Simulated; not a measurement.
# Pt6B2Pr2, r2SCAN: a self-consistent calculation at fixed positions

Program: an electronic-structure code (development build), plane waves with its own PAW datasets. The cell matches entry 1511302 of the Crystallography Open Database, at 1.010 times its volume per atom.

## Input

Lengths are in Å, energies in eV and positions fractional. Keys for the starting density, mixing and convergence are left out.

```yaml
crystal:
  lattice:
    - [4.00872864, 4.00872864, 0.0]
    - [4.00872864, -4.00872864, 0.0]
    - [0.0, 0.0, 5.0783919]
  atoms:
    - { symbol: Pt, position: [0.25, 0.75, 0.5] }
    - { symbol: Pt, position: [0.75, 0.25, 0.5] }
    - { symbol: Pt, position: [0.25, 0.25, 0.5] }
    - { symbol: Pt, position: [0.75, 0.75, 0.5] }
    - { symbol: B, position: [0.0, 0.5, 0.665] }
    - { symbol: B, position: [0.5, 0.0, 0.665] }
    - { symbol: Pr, position: [0.0, 0.0, 0.0], spin: 2.0 }
    - { symbol: Pr, position: [0.5, 0.5, 0.0], spin: 2.0 }
    - { symbol: Pt, position: [0.0, 0.5, 0.1076] }
    - { symbol: Pt, position: [0.5, 0.0, 0.1076] }
kpoints:
  mp_grid: { grid: [3, 3, 4], shift: [0.0, 0.0, 0.0] }
magnetization:
  spin_polarized: true
scf:
  occupations: { method: gaussian, width: 0.0911 }
hamiltonian:
  pseudopotentials: { kind: paw }
  xc: r2scan
basis:
  ecutwfc: 500
```

## Result

- Free energy: -89440.7094 eV per cell, -8944.0709 eV per atom (its zero depends on the PAW datasets)
- Energy extrapolated to zero smearing: -89440.7030 eV per cell
- Valence electrons: 140
- k-points at the start of the run: 19 (the crystal's symmetry wasn't imposed)
- Spin: collinear
- Total spin moment of the cell: about 4.2 μB

Electrons near each atom are the smooth valence density's integral over a sphere (radii in Å: Pt 1.40, B 1.15, Pr 1.40). The spheres may overlap, only waves up to 11 Å⁻¹ are summed, and the values aren't ionic charges. The spin moments are the program's own, from other spheres that don't overlap.

| Atom | Electrons | Spin moment, μB |
|---|---|---|
| Pt 1 | 17.21 | -0.01 |
| Pt 2 | 17.21 | -0.01 |
| Pt 3 | 17.21 | -0.01 |
| Pt 4 | 17.21 | -0.01 |
| B 5 | 3.06 | -0.01 |
| B 6 | 3.06 | -0.01 |
| Pr 7 | 10.51 | 2.06 |
| Pr 8 | 10.51 | 2.06 |
| Pt 9 | 17.25 | -0.04 |
| Pt 10 | 17.25 | -0.04 |

Long-wave Fourier components of the smooth valence density, as its integral over the cell times exp(-iG·r), in electrons:

| h k l | d, Å | Re | Im |
|---|---|---|---|
| 0 0 1 | 5.078 | -20.0 | -14.8 |
| 1 1 0 | 4.009 | -15.0 | 0.00 |
| 1 -1 0 | 4.009 | -15.0 | 0.00 |
| 1 1 1 | 3.147 | -4.52 | 11.6 |
| 1 1 -1 | 3.147 | -4.52 | -11.6 |
| 1 -1 1 | 3.147 | -4.52 | 11.6 |
| 1 -1 -1 | 3.147 | -4.52 | -11.6 |
| 0 2 0 | 2.835 | -7.78 | 0.00 |
| 2 0 0 | 2.835 | -7.78 | 0.00 |
| 0 0 2 | 2.539 | 48.0 | -19.6 |
| 0 2 1 | 2.475 | 56.2 | -9.43 |
| 0 2 -1 | 2.475 | 56.2 | 9.43 |
| 2 0 1 | 2.475 | 56.2 | -9.43 |
| 2 0 -1 | 2.475 | 56.2 | 9.43 |

This state isn't known to be the ground state. An open f shell has many self-consistent states, and a run often ends in a higher one.
